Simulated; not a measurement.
# I8Hg3Cs2, PBEsol: a self-consistent calculation at fixed positions

Program: an electronic-structure code (development build), plane waves with its own PAW datasets. The cell matches entry 4503568 of the Crystallography Open Database, at 1.048 times its volume per atom.

## Input

Lengths are in Å, energies in eV and positions fractional. Keys for the starting density, mixing and convergence are left out.

```yaml
crystal:
  lattice:
    - [3.7788726, 11.0006503, 0.0]
    - [3.7788726, -11.0006503, 0.0]
    - [2.41446676, 0.0, -7.40895669]
  atoms:
    - { symbol: I, position: [0.72101, 0.10599, 0.0633] }
    - { symbol: I, position: [0.10599, 0.72101, 0.0633] }
    - { symbol: Hg, position: [0.31906, 0.70774, 0.2081] }
    - { symbol: Hg, position: [0.70774, 0.31906, 0.2081] }
    - { symbol: Hg, position: [0.6267, 0.6267, 0.133] }
    - { symbol: Cs, position: [0.74582, 0.99458, 0.5707] }
    - { symbol: Cs, position: [0.99458, 0.74582, 0.5707] }
    - { symbol: I, position: [0.9798, 0.9798, 0.9] }
    - { symbol: I, position: [0.5067, 0.5067, 0.4971] }
    - { symbol: I, position: [0.31705, 0.51335, 0.012] }
    - { symbol: I, position: [0.51335, 0.31705, 0.012] }
    - { symbol: I, position: [0.16879, 0.55861, 0.5705] }
    - { symbol: I, position: [0.55861, 0.16879, 0.5705] }
kpoints:
  mp_grid: { grid: [3, 3, 3], shift: [0.0, 0.0, 0.5] }
magnetization:
  spin_polarized: false
scf:
  occupations: { method: fermi_dirac }
  lower_state_search: "off"
hamiltonian:
  pseudopotentials: { kind: paw }
  xc: pbesol
basis:
  ecutwfc: 420
```

## Result

- Free energy: -111642.8951 eV per cell, -8587.9150 eV per atom (its zero depends on the PAW datasets)
- Energy extrapolated to zero smearing: -111642.8951 eV per cell
- Valence electrons: 214
- k-points at the start of the run: 10
- Spin: not polarised

Electrons near each atom are the smooth valence density's integral over a sphere (radii in Å: I 1.40, Hg 1.40, Cs 1.40). The spheres may overlap, only waves up to 11 Å⁻¹ are summed, and the values aren't ionic charges.

| Atom | Electrons |
|---|---|
| I 1 | 15.06 |
| I 2 | 15.06 |
| Hg 3 | 18.54 |
| Hg 4 | 18.54 |
| Hg 5 | 18.54 |
| Cs 6 | 6.67 |
| Cs 7 | 6.67 |
| I 8 | 15.07 |
| I 9 | 15.08 |
| I 10 | 15.05 |
| I 11 | 15.05 |
| I 12 | 15.09 |
| I 13 | 15.09 |

Long-wave Fourier components of the smooth valence density, as its integral over the cell times exp(-iG·r), in electrons:

| h k l | d, Å | Re | Im |
|---|---|---|---|
| 1 -1 0 | 11.001 | -16.2 | 0.00 |
| 0 0 1 | 7.409 | 37.1 | -34.8 |
| 0 1 0 | 6.831 | -37.2 | 8.84 |
| 1 0 0 | 6.831 | -37.2 | 8.84 |
| 1 -1 1 | 6.145 | 11.9 | 19.5 |
| 1 -1 -1 | 6.145 | 11.9 | -19.5 |
| 0 1 1 | 5.975 | 13.7 | 30.6 |
| 1 0 1 | 5.975 | 13.7 | 30.6 |
| 2 -2 0 | 5.500 | 25.7 | 0.00 |
| 1 -2 0 | 5.133 | 12.8 | -15.2 |
| 2 -1 0 | 5.133 | 12.8 | 15.2 |
| 1 -2 -1 | 4.739 | -1.72 | 9.25 |
| 2 -1 1 | 4.739 | -1.72 | -9.25 |
| 2 -2 1 | 4.416 | -2.97 | -11.5 |

This state isn't known to be the ground state.
